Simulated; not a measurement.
# La3ScS8Cu4, a composed functional: a self-consistent calculation at fixed positions

Program: an electronic-structure code (development build), plane waves with its own PAW datasets. The cell is a crystal's, with a point defect. It was generated, and needn't be a real material.

## Input

Lengths are in Å, energies in eV and positions fractional. Keys for the starting density, mixing and convergence are left out.

```yaml
crystal:
  lattice:
    - [6.387194, -0.002745, -0.005504]
    - [-0.003032, 7.101232, 0.006788]
    - [-1.020805, 0.006792, 6.581854]
  atoms:
    - { symbol: La, position: [0.831838, 0.054288, 0.214828] }
    - { symbol: Sc, position: [0.184086, 0.54408, 0.300847] }
    - { symbol: La, position: [0.182021, 0.936405, 0.822109] }
    - { symbol: La, position: [0.801918, 0.458785, 0.67108] }
    - { symbol: S, position: [0.446414, 0.578218, 0.725069] }
    - { symbol: S, position: [0.555725, 0.126983, 0.786511] }
    - { symbol: S, position: [0.5431, 0.367167, 0.245998] }
    - { symbol: S, position: [0.406803, 0.894329, 0.215162] }
    - { symbol: Cu, position: [0.406447, 0.184124, 0.438611], spin: -1.0 }
    - { symbol: Cu, position: [0.572326, 0.702951, 0.043598], spin: -1.0 }
    - { symbol: Cu, position: [0.598907, 0.829447, 0.571542], spin: -1.0 }
    - { symbol: Cu, position: [0.391545, 0.349378, 0.843885], spin: 1.0 }
    - { symbol: S, position: [0.102232, 0.237904, 0.475428] }
    - { symbol: S, position: [0.960302, 0.735838, 0.024041] }
    - { symbol: S, position: [0.929388, 0.7829, 0.526614] }
    - { symbol: S, position: [0.087082, 0.227897, 0.995386] }
kpoints:
  mp_grid: { grid: [3, 3, 3], shift: [0.0, 0.5, 0.0] }
magnetization:
  spin_polarized: true
scf:
  occupations: { method: fermi_dirac }
hamiltonian:
  pseudopotentials: { kind: paw }
  xc:
    exchange: { pbe: { weight: 1.0, kappa: 0.759, mu: 0.2654 } }
    correlation: { lda: 1.0 }
total_charge: -1
basis:
  ecutwfc: 420
```

## Result

- Free energy: -55364.0906 eV per cell, -3460.2557 eV per atom (its zero depends on the PAW datasets)
- Energy extrapolated to zero smearing: -55364.0078 eV per cell
- Valence electrons: 169
- k-points at the start of the run: 14
- Spin: collinear
- Total spin moment of the cell: about -0.8 μB

Electrons near each atom are the smooth valence density's integral over a sphere (radii in Å: La 1.40, Sc 1.40, S 1.32, Cu 1.40). The spheres may overlap, only waves up to 11 Å⁻¹ are summed, and the values aren't ionic charges. The spin moments are the program's own, from other spheres that don't overlap.

| Atom | Electrons | Spin moment, μB |
|---|---|---|
| La 1 | 8.41 | -0.02 |
| Sc 2 | 9.55 | -0.35 |
| La 3 | 8.58 | -0.01 |
| La 4 | 8.41 | -0.03 |
| S 5 | 6.19 | 0.00 |
| S 6 | 5.86 | 0.00 |
| S 7 | 5.62 | 0.00 |
| S 8 | 5.63 | 0.00 |
| Cu 9 | 19.22 | -0.01 |
| Cu 10 | 18.74 | -0.01 |
| Cu 11 | 18.70 | -0.01 |
| Cu 12 | 19.64 | 0.00 |
| S 13 | 5.86 | 0.00 |
| S 14 | 5.66 | 0.00 |
| S 15 | 5.74 | 0.00 |
| S 16 | 5.67 | 0.00 |

Long-wave Fourier components of the smooth valence density, as its integral over the cell times exp(-iG·r), in electrons:

| h k l | d, Å | Re | Im |
|---|---|---|---|
| 0 1 0 | 7.101 | 0.21 | 0.75 |
| 0 0 1 | 6.581 | -5.17 | 8.26 |
| 1 0 0 | 6.311 | -45.5 | -7.44 |
| 1 0 -1 | 4.952 | 2.91 | 8.52 |
| 0 1 1 | 4.832 | -10.3 | 3.41 |
| 0 1 -1 | 4.822 | -14.8 | 15.2 |
| 1 -1 0 | 4.718 | 30.7 | 5.16 |
| 1 1 0 | 4.716 | -26.0 | 5.26 |
| 1 0 1 | 4.240 | 2.41 | -11.2 |
| 1 -1 -1 | 4.066 | 3.37 | -4.87 |
| 1 1 -1 | 4.058 | 21.5 | -8.35 |
| 1 1 1 | 3.642 | 27.2 | -9.30 |
| 1 -1 1 | 3.639 | 23.7 | 18.5 |
| 0 2 0 | 3.551 | -29.7 | 6.73 |

This state isn't known to be the ground state.
